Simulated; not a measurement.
# Si2O4, r2SCAN: a self-consistent calculation at fixed positions

Program: an electronic-structure code (development build), plane waves with its own PAW datasets. The cell matches entry 9005854 of the Crystallography Open Database, at 1.006 times its volume per atom.

## Input

Lengths are in Å, energies in eV and positions fractional. Keys for the starting density, mixing and convergence are left out.

```yaml
crystal:
  lattice:
    - [4.18538397, 0.0, 0.0]
    - [0.0, 4.18538397, 0.0]
    - [0.0, 0.0, 2.67065831]
  atoms:
    - { symbol: Si, position: [0.0, 0.0, 0.0] }
    - { symbol: Si, position: [0.5, 0.5, 0.5] }
    - { symbol: O, position: [0.30614, 0.30614, 0.0] }
    - { symbol: O, position: [0.19386, 0.80614, 0.5] }
    - { symbol: O, position: [0.69386, 0.69386, 0.0] }
    - { symbol: O, position: [0.80614, 0.19386, 0.5] }
kpoints:
  mp_grid: { grid: [4, 4, 7], shift: [0.5, 0.5, 0.5] }
magnetization:
  spin_polarized: false
scf:
  occupations: { method: fermi_dirac }
  lower_state_search: "off"
hamiltonian:
  pseudopotentials: { kind: paw }
  xc: r2scan
basis:
  ecutwfc: 500
```

## Result

- Free energy: -3559.3372 eV per cell, -593.2229 eV per atom (its zero depends on the PAW datasets)
- Energy extrapolated to zero smearing: -3559.3372 eV per cell
- Valence electrons: 32
- k-points at the start of the run: 12
- Spin: not polarised

Electrons near each atom are the smooth valence density's integral over a sphere (radii in Å: Si 1.40, O 0.95). The spheres may overlap, only waves up to 11 Å⁻¹ are summed, and the values aren't ionic charges.

| Atom | Electrons |
|---|---|
| Si 1 | 6.46 |
| Si 2 | 6.46 |
| O 3 | 6.03 |
| O 4 | 6.03 |
| O 5 | 6.03 |
| O 6 | 6.03 |

Long-wave Fourier components of the smooth valence density, as its integral over the cell times exp(-iG·r), in electrons:

| h k l | d, Å | Re | Im |
|---|---|---|---|
| 1 1 0 | 2.959 | 3.77 | 0.00 |
| 1 -1 0 | 2.959 | 3.77 | 0.00 |
| 0 1 1 | 2.251 | -4.50 | 0.00 |
| 0 1 -1 | 2.251 | -4.50 | 0.00 |
| 1 0 1 | 2.251 | -4.50 | 0.00 |
| 1 0 -1 | 2.251 | -4.50 | 0.00 |
| 0 2 0 | 2.093 | -9.65 | 0.00 |
| 2 0 0 | 2.093 | -9.65 | 0.00 |
| 1 1 1 | 1.983 | -10.9 | 0.00 |
| 1 1 -1 | 1.983 | -10.9 | 0.00 |
| 1 -1 1 | 1.983 | 10.9 | 0.00 |
| 1 -1 -1 | 1.983 | 10.9 | 0.00 |
| 1 2 0 | 1.872 | 6.95 | 0.00 |
| 1 -2 0 | 1.872 | -6.95 | 0.00 |

This state isn't known to be the ground state.
